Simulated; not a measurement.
# B3LiCa4N6, a composed functional: a self-consistent calculation at fixed positions

Program: an electronic-structure code (development build), plane waves with its own PAW datasets. The cell is strained, with displaced atoms. It was generated, and needn't be a real material.

## Input

Lengths are in Å, energies in eV and positions fractional. Keys for the starting density, mixing and convergence are left out.

```yaml
crystal:
  lattice:
    - [-3.592712, 3.688613, 3.582419]
    - [3.639189, -3.625892, 3.566174]
    - [3.574474, 3.607654, -3.519698]
  atoms:
    - { symbol: B, position: [0.004845, 0.508281, 0.504099] }
    - { symbol: B, position: [0.496759, 0.004283, 0.500578] }
    - { symbol: B, position: [0.499484, 0.500981, 0.008093] }
    - { symbol: Li, position: [0.001541, 0.003927, 0.000777] }
    - { symbol: Ca, position: [0.505196, 0.500734, 0.496246] }
    - { symbol: Ca, position: [0.49762, 0.005473, 0.005172] }
    - { symbol: Ca, position: [0.005513, 0.001599, 0.500646] }
    - { symbol: Ca, position: [0.002313, 0.504327, 0.002318] }
    - { symbol: "N", position: [0.998677, 0.312201, 0.30867] }
    - { symbol: "N", position: [0.308402, 0.002091, 0.314582] }
    - { symbol: "N", position: [0.003411, 0.690124, 0.689398] }
    - { symbol: "N", position: [0.689641, 0.000739, 0.684966] }
    - { symbol: "N", position: [0.314534, 0.314805, 0.99785] }
    - { symbol: "N", position: [0.691785, 0.689544, 0.003245] }
kpoints:
  mp_grid: { grid: [4, 4, 4], shift: [0.5, 0.0, 0.5] }
magnetization:
  spin_polarized: false
scf:
  occupations: { method: fermi_dirac }
  lower_state_search: "off"
hamiltonian:
  pseudopotentials: { kind: paw }
  xc: { exchange: { pbe: 0.59, rpbe: 0.41 }, correlation: lyp }
total_charge: 2
basis:
  ecutwfc: 420
```

## Result

- Free energy: -10293.3152 eV per cell, -735.2368 eV per atom (its zero depends on the PAW datasets)
- Energy extrapolated to zero smearing: -10293.1650 eV per cell
- Valence electrons: 80
- k-points at the start of the run: 32
- Spin: not polarised

Electrons near each atom are the smooth valence density's integral over a sphere (radii in Å: B 1.15, Li 1.40, Ca 1.40, N 1.02). The spheres may overlap, only waves up to 11 Å⁻¹ are summed, and the values aren't ionic charges.

| Atom | Electrons |
|---|---|
| B 1 | 4.25 |
| B 2 | 4.15 |
| B 3 | 4.44 |
| Li 4 | 2.96 |
| Ca 5 | 8.38 |
| Ca 6 | 8.38 |
| Ca 7 | 8.40 |
| Ca 8 | 8.39 |
| N 9 | 4.93 |
| N 10 | 5.00 |
| N 11 | 5.03 |
| N 12 | 4.93 |
| N 13 | 5.08 |
| N 14 | 4.94 |

Long-wave Fourier components of the smooth valence density, as its integral over the cell times exp(-iG·r), in electrons:

| h k l | d, Å | Re | Im |
|---|---|---|---|
| 1 0 0 | 5.151 | 2.72 | -0.41 |
| 1 -1 0 | 5.143 | 2.65 | -1.10 |
| 0 0 1 | 5.116 | 2.50 | -0.63 |
| 0 1 0 | 5.110 | 2.56 | -0.10 |
| 0 1 -1 | 5.062 | 2.23 | -0.29 |
| 1 0 -1 | 5.044 | 2.42 | -0.49 |
| 1 -1 1 | 3.648 | -8.69 | 0.02 |
| 1 -1 -1 | 3.607 | -8.63 | 0.19 |
| 1 1 -1 | 3.574 | -8.48 | 0.66 |
| 1 0 1 | 2.981 | -9.39 | 0.25 |
| 2 -1 0 | 2.978 | -10.0 | 0.40 |
| 0 1 1 | 2.962 | -9.84 | 0.00 |
| 1 1 0 | 2.960 | -9.41 | 0.17 |
| 1 -2 1 | 2.957 | -9.98 | -0.05 |

This state isn't known to be the ground state.
